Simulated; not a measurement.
# Zn2Sn2O8Ag4, PBE: a self-consistent calculation at fixed positions

Program: an electronic-structure code (development build), plane waves with its own PAW datasets. The cell is a known structure type with other elements put in, then strained and with its atoms displaced. It was generated, and needn't be a real material.

## Input

Lengths are in Å, energies in eV and positions fractional. Keys for the starting density, mixing and convergence are left out.

```yaml
crystal:
  lattice:
    - [7.129581, -0.130326, -0.206506]
    - [-0.102731, 5.853203, 0.186929]
    - [-0.118142, 0.183537, 5.716391]
  atoms:
    - { symbol: Zn, position: [0.00681, 0.238843, 0.006536] }
    - { symbol: Zn, position: [0.49295, 0.787108, 0.483291] }
    - { symbol: Sn, position: [0.268781, 0.685411, 0.997282] }
    - { symbol: Sn, position: [0.750932, 0.301784, 0.534932] }
    - { symbol: O, position: [0.71789, 0.571612, 0.410806] }
    - { symbol: O, position: [0.227694, 0.428137, 0.928763] }
    - { symbol: Ag, position: [0.475713, 0.210727, 0.005255] }
    - { symbol: Ag, position: [0.99676, 0.784914, 0.518777] }
    - { symbol: O, position: [0.315123, 0.695981, 0.324039] }
    - { symbol: O, position: [0.795829, 0.276716, 0.814467] }
    - { symbol: Ag, position: [0.757095, 0.699903, 0.989862] }
    - { symbol: Ag, position: [0.257077, 0.297487, 0.527475] }
    - { symbol: O, position: [0.946077, 0.229735, 0.354965] }
    - { symbol: O, position: [0.448788, 0.792732, 0.860098] }
    - { symbol: O, position: [0.550518, 0.17587, 0.422736] }
    - { symbol: O, position: [0.06671, 0.831921, 0.957146] }
kpoints:
  mp_grid: { grid: [3, 3, 3], shift: [0.0, 0.0, 0.0] }
magnetization:
  spin_polarized: false
scf:
  occupations: { method: methfessel_paxton, width: 0.0357 }
  lower_state_search: "off"
hamiltonian:
  pseudopotentials: { kind: paw }
  xc: pbe
basis:
  ecutwfc: 420
```

## Result

- Free energy: -53567.3159 eV per cell, -3347.9572 eV per atom (its zero depends on the PAW datasets)
- Energy extrapolated to zero smearing: -53567.3159 eV per cell
- Valence electrons: 176
- k-points at the start of the run: 14
- Spin: not polarised

Electrons near each atom are the smooth valence density's integral over a sphere (radii in Å: Zn 1.40, Sn 1.40, O 0.95, Ag 1.40). The spheres may overlap, only waves up to 11 Å⁻¹ are summed, and the values aren't ionic charges.

| Atom | Electrons |
|---|---|
| Zn 1 | 11.68 |
| Zn 2 | 12.16 |
| Sn 3 | 15.66 |
| Sn 4 | 15.29 |
| O 5 | 5.84 |
| O 6 | 6.05 |
| Ag 7 | 17.89 |
| Ag 8 | 17.81 |
| O 9 | 5.89 |
| O 10 | 6.02 |
| Ag 11 | 17.85 |
| Ag 12 | 17.86 |
| O 13 | 5.71 |
| O 14 | 5.94 |
| O 15 | 5.83 |
| O 16 | 5.81 |

Long-wave Fourier components of the smooth valence density, as its integral over the cell times exp(-iG·r), in electrons:

| h k l | d, Å | Re | Im |
|---|---|---|---|
| 1 0 0 | 7.121 | -2.41 | -3.42 |
| 0 1 0 | 5.842 | -12.9 | -1.08 |
| 0 0 1 | 5.702 | 1.18 | 4.79 |
| 1 -1 0 | 4.593 | -0.42 | -5.37 |
| 1 0 -1 | 4.559 | -4.53 | -5.98 |
| 1 1 0 | 4.444 | -2.28 | 5.46 |
| 1 0 1 | 4.350 | -5.44 | -0.17 |
| 0 1 1 | 4.215 | 0.69 | 5.24 |
| 0 1 -1 | 3.958 | -2.88 | 5.74 |
| 1 -1 -1 | 3.726 | -1.36 | 3.26 |
| 2 0 0 | 3.560 | -2.22 | 12.1 |
| 1 1 1 | 3.536 | -8.28 | -0.24 |
| 1 1 -1 | 3.475 | -1.71 | 2.83 |
| 1 -1 1 | 3.445 | 1.42 | 3.17 |

This state isn't known to be the ground state.
